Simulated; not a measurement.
# RuV, r2SCANh: a self-consistent calculation at fixed positions

Program: an electronic-structure code (development build), plane waves with its own PAW datasets. The cell is strained, with displaced atoms. It was generated, and needn't be a real material.

## Input

Lengths are in Å, energies in eV and positions fractional. Keys for the starting density, mixing and convergence are left out.

```yaml
crystal:
  lattice:
    - [2.925497, 0.017852, -0.023402]
    - [0.017852, 2.903669, 0.008912]
    - [-0.023402, 0.008912, 2.894682]
  atoms:
    - { symbol: Ru, position: [0.029587, 0.027122, 0.957915] }
    - { symbol: V, position: [0.542175, 0.455355, 0.499248] }
kpoints:
  mp_grid: { grid: [4, 4, 4], shift: [0, 0, 0] }
magnetization:
  spin_polarized: false
scf:
  occupations: { method: fermi_dirac }
hamiltonian:
  pseudopotentials: { kind: paw }
  xc: r2scanh
basis:
  ecutwfc: 500
```

## Result

The hybrid ran on the mesh above. Its free energy and density were then corrected to a 6×6×6 mesh, by adding the change that an r2SCAN run showed between the two meshes.

- Free energy: -8806.4881 eV per cell, -4403.2440 eV per atom (its zero depends on the PAW datasets)
- Valence electrons: 29
- k-points at the start of the run: 36
- Spin: not polarised

Electrons near each atom are the smooth valence density's integral over a sphere (radii in Å: Ru 1.40, V 1.40). The spheres may overlap, only waves up to 11 Å⁻¹ are summed, and the values aren't ionic charges.

| Atom | Electrons |
|---|---|
| Ru 1 | 15.76 |
| V 2 | 13.02 |

Long-wave Fourier components of the smooth valence density, as its integral over the cell times exp(-iG·r), in electrons:

| h k l | d, Å | Re | Im |
|---|---|---|---|
| 1 0 0 | 2.925 | 1.38 | 0.41 |
| 0 1 0 | 2.904 | 1.41 | -3.90 |
| 0 0 1 | 2.894 | 0.89 | 2.43 |
| 1 0 -1 | 2.074 | 11.1 | -4.21 |
| 1 1 0 | 2.074 | 11.6 | -2.02 |
| 0 1 1 | 2.056 | 11.5 | 2.20 |
| 1 -1 0 | 2.048 | 10.9 | -3.09 |
| 0 1 -1 | 2.043 | 10.9 | -0.92 |
| 1 0 1 | 2.041 | 11.5 | -1.02 |
| 1 1 -1 | 1.691 | -1.15 | -2.44 |
| 1 -1 -1 | 1.684 | 0.10 | 1.21 |
| 1 1 1 | 1.680 | -0.42 | -0.46 |
| 1 -1 1 | 1.660 | 0.07 | 3.21 |
| 2 0 0 | 1.462 | 5.65 | -2.79 |

This state isn't known to be the ground state.
